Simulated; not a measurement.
# K2MnSe2O6, PBE with spin-orbit coupling: a self-consistent calculation at fixed positions

Program: an electronic-structure code (development build), plane waves with its own PAW datasets. The cell is strained, with displaced atoms. It was generated, and needn't be a real material.

## Input

Lengths are in Å, energies in eV and positions fractional. Keys for the starting density, mixing and convergence are left out.

```yaml
crystal:
  lattice:
    - [2.859965, 4.944781, 0.013938]
    - [-2.907413, 4.972175, -0.051412]
    - [0.088235, -3.329628, 6.327863]
  atoms:
    - { symbol: K, position: [0.229731, 0.163867, 0.578069] }
    - { symbol: K, position: [0.784949, 0.816253, 0.354062] }
    - { symbol: Mn, position: [0.961742, 0.010832, 0.962048] }
    - { symbol: Se, position: [0.687961, 0.589001, 0.907157] }
    - { symbol: Se, position: [0.330394, 0.368067, 0.123962] }
    - { symbol: O, position: [0.804857, 0.225336, 0.817554] }
    - { symbol: O, position: [0.746973, 0.757403, 0.768349] }
    - { symbol: O, position: [0.297162, 0.737982, 0.779868] }
    - { symbol: O, position: [0.21922, 0.763939, 0.205672] }
    - { symbol: O, position: [0.67862, 0.271831, 0.237052] }
    - { symbol: O, position: [0.297274, 0.223487, 0.230857] }
kpoints:
  mp_grid: { grid: [4, 4, 3], shift: [0.0, 0.5, 0.5] }
magnetization:
  noncollinear: true
  spin_orbit: true
scf:
  occupations: { method: fermi_dirac }
hamiltonian:
  pseudopotentials: { kind: paw_fr }
  xc: pbe
basis:
  ecutwfc: 420
```

## Result

- Free energy: -21310.0417 eV per cell, -1937.2765 eV per atom (its zero depends on the PAW datasets)
- Energy extrapolated to zero smearing: -21309.8984 eV per cell
- Valence electrons: 101
- k-points at the start of the run: 24
- Spin: spinor wavefunctions, with every site's spin moment under 0.01 μB

Electrons near each atom are the smooth valence density's integral over a sphere (radii in Å: K 1.40, Mn 1.40, Se 1.40, O 0.95). The spheres may overlap, only waves up to 11 Å⁻¹ are summed, and the values aren't ionic charges.

| Atom | Electrons |
|---|---|
| K 1 | 7.82 |
| K 2 | 7.86 |
| Mn 3 | 15.15 |
| Se 4 | 15.82 |
| Se 5 | 17.51 |
| O 6 | 5.90 |
| O 7 | 5.58 |
| O 8 | 5.52 |
| O 9 | 5.57 |
| O 10 | 5.70 |
| O 11 | 6.12 |

Long-wave Fourier components of the smooth valence density, as its integral over the cell times exp(-iG·r), in electrons:

| h k l | d, Å | Re | Im |
|---|---|---|---|
| 0 0 1 | 6.314 | 30.6 | -1.83 |
| 1 0 0 | 4.821 | 0.43 | 3.20 |
| 0 1 0 | 4.811 | 0.03 | -2.85 |
| 1 1 -1 | 4.805 | -6.43 | -4.80 |
| 0 1 -1 | 4.469 | 6.30 | -3.13 |
| 1 1 0 | 4.379 | 5.56 | 2.27 |
| 1 0 -1 | 4.369 | 18.7 | 0.04 |
| 1 0 1 | 3.454 | -13.7 | 11.9 |
| 1 1 -2 | 3.437 | -15.2 | -14.7 |
| 0 1 1 | 3.400 | -19.1 | 1.53 |
| 0 0 2 | 3.157 | -9.21 | 6.61 |
| 0 1 -2 | 3.055 | 25.1 | -6.60 |
| 1 1 1 | 3.000 | 35.0 | 5.75 |
| 1 0 -2 | 2.989 | 43.4 | -4.77 |

A later search on this cell and these settings reached a state 178 meV per atom lower, so the state above isn't the ground state.
